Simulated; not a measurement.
# Nb8O24K8, r2SCAN +U: a self-consistent calculation at fixed positions

Program: an electronic-structure code (development build), plane waves with its own PAW datasets. The cell is a crystal's, with a point defect. It was generated, and needn't be a real material.

## Input

Lengths are in Å, energies in eV and positions fractional. Keys for the starting density, mixing and convergence are left out.

```yaml
crystal:
  lattice:
    - [8.01029309, 0.0, 0.0]
    - [0.0, 8.01029309, 0.0]
    - [0.0, 0.0, 8.01029309]
  atoms:
    - { symbol: Nb, position: [0.0, 0.0, 0.0] }
    - { symbol: Nb, position: [0.0, 0.0, 0.5] }
    - { symbol: Nb, position: [0.0, 0.5, 0.0] }
    - { symbol: Nb, position: [0.0, 0.5, 0.5] }
    - { symbol: Nb, position: [0.5, 0.0, 0.0] }
    - { symbol: Nb, position: [0.5, 0.0, 0.5] }
    - { symbol: Nb, position: [0.5, 0.5, 0.013758874] }
    - { symbol: Nb, position: [0.5, 0.5, 0.486241126] }
    - { symbol: O, position: [0.25, 0.0, 0.0] }
    - { symbol: O, position: [0.25, 0.0, 0.5] }
    - { symbol: O, position: [0.25, 0.5, 0.0] }
    - { symbol: O, position: [0.25, 0.5, 0.5] }
    - { symbol: O, position: [0.75, 0.0, 0.0] }
    - { symbol: O, position: [0.75, 0.0, 0.5] }
    - { symbol: O, position: [0.75, 0.5, 0.0] }
    - { symbol: O, position: [0.75, 0.5, 0.5] }
    - { symbol: O, position: [0.0, 0.25, 0.0] }
    - { symbol: O, position: [0.0, 0.25, 0.5] }
    - { symbol: O, position: [0.0, 0.75, 0.0] }
    - { symbol: O, position: [0.0, 0.75, 0.5] }
    - { symbol: O, position: [0.5, 0.25, 0.0] }
    - { symbol: O, position: [0.5, 0.25, 0.5] }
    - { symbol: O, position: [0.5, 0.75, 0.0] }
    - { symbol: O, position: [0.5, 0.75, 0.5] }
    - { symbol: O, position: [0.0, 0.0, 0.25] }
    - { symbol: O, position: [0.0, 0.0, 0.75] }
    - { symbol: O, position: [0.0, 0.5, 0.25] }
    - { symbol: O, position: [0.0, 0.5, 0.75] }
    - { symbol: O, position: [0.5, 0.0, 0.25] }
    - { symbol: O, position: [0.5, 0.0, 0.75] }
    - { symbol: O, position: [0.5, 0.5, 0.25] }
    - { symbol: O, position: [0.5, 0.5, 0.75], spin: 1.0 }
    - { symbol: K, position: [0.25, 0.25, 0.25] }
    - { symbol: K, position: [0.25, 0.25, 0.75] }
    - { symbol: K, position: [0.25, 0.75, 0.25] }
    - { symbol: K, position: [0.25, 0.75, 0.75] }
    - { symbol: K, position: [0.75, 0.25, 0.25] }
    - { symbol: K, position: [0.75, 0.25, 0.75] }
    - { symbol: K, position: [0.75, 0.75, 0.25] }
    - { symbol: K, position: [0.75, 0.75, 0.75] }
kpoints:
  mp_grid: { grid: [3, 3, 3], shift: [0.0, 0.0, 0.0] }
magnetization:
  spin_polarized: true
scf:
  occupations: { method: fermi_dirac, width: 0.0103 }
hamiltonian:
  pseudopotentials: { kind: paw }
  xc: r2scan
  hubbard:
    projectors: all-electron-ortho-atomic
    sites: [{ species: O, l: p, u_eff: 5.7 }]
basis:
  ecutwfc: 500
total_charge: 1
```

## Result

- Free energy: -62496.3868 eV per cell, -1562.4097 eV per atom (its zero depends on the PAW datasets)
- Energy extrapolated to zero smearing: -62496.3868 eV per cell
- Valence electrons: 319
- k-points at the start of the run: 14 (the crystal's symmetry wasn't imposed)
- Spin: collinear

Electrons near each atom are the smooth valence density's integral over a sphere (radii in Å: Nb 1.40, O 0.95, K 1.40). The spheres may overlap, only waves up to 11 Å⁻¹ are summed, and the values aren't ionic charges. The spin moments are the program's own, from other spheres that don't overlap.

| Atom | Electrons | Spin moment, μB |
|---|---|---|
| Nb 1 | 11.61 | 0.00 |
| Nb 2 | 11.61 | 0.00 |
| Nb 3 | 11.61 | 0.00 |
| Nb 4 | 11.61 | 0.00 |
| Nb 5 | 11.61 | 0.00 |
| Nb 6 | 11.61 | 0.00 |
| Nb 7 | 11.69 | -0.02 |
| Nb 8 | 11.69 | -0.02 |
| O 9 | 5.84 | 0.00 |
| O 10 | 5.84 | 0.00 |
| O 11 | 5.84 | 0.02 |
| O 12 | 5.84 | 0.02 |
| O 13 | 5.84 | 0.00 |
| O 14 | 5.84 | 0.00 |
| O 15 | 5.84 | 0.02 |
| O 16 | 5.84 | 0.02 |
| O 17 | 5.84 | 0.00 |
| O 18 | 5.84 | 0.00 |
| O 19 | 5.84 | 0.00 |
| O 20 | 5.84 | 0.00 |
| O 21 | 5.84 | 0.02 |
| O 22 | 5.84 | 0.02 |
| O 23 | 5.84 | 0.02 |
| O 24 | 5.84 | 0.02 |
| O 25 | 5.84 | 0.00 |
| O 26 | 5.84 | 0.00 |
| O 27 | 5.84 | 0.00 |
| O 28 | 5.84 | 0.00 |
| O 29 | 5.84 | 0.00 |
| O 30 | 5.84 | 0.00 |
| O 31 | 5.94 | -0.01 |
| O 32 | 5.56 | 0.82 |
| K 33 | 7.92 | 0.00 |
| K 34 | 7.92 | 0.00 |
| K 35 | 7.92 | 0.00 |
| K 36 | 7.91 | 0.00 |
| K 37 | 7.92 | 0.00 |
| K 38 | 7.91 | 0.00 |
| K 39 | 7.92 | 0.00 |
| K 40 | 7.92 | 0.00 |

Long-wave Fourier components of the smooth valence density, as its integral over the cell times exp(-iG·r), in electrons:

| h k l | d, Å | Re | Im |
|---|---|---|---|
| 0 0 1 | 8.010 | 0.00 | -2.07 |
| 0 1 0 | 8.010 | 0.30 | 0.00 |
| 1 0 0 | 8.010 | 0.30 | 0.00 |
| 0 1 1 | 5.664 | 0.00 | 1.90 |
| 0 1 -1 | 5.664 | 0.00 | -1.90 |
| 1 0 1 | 5.664 | 0.00 | 1.90 |
| 1 0 -1 | 5.664 | 0.00 | -1.90 |
| 1 1 0 | 5.664 | -0.30 | 0.00 |
| 1 -1 0 | 5.664 | -0.22 | 0.00 |
| 1 1 1 | 4.625 | 0.00 | -1.81 |
| 1 1 -1 | 4.625 | 0.00 | 1.81 |
| 1 -1 1 | 4.625 | 0.00 | -1.70 |
| 1 -1 -1 | 4.625 | 0.00 | 1.70 |
| 0 0 2 | 4.005 | 58.2 | 0.00 |

This state isn't known to be the ground state.
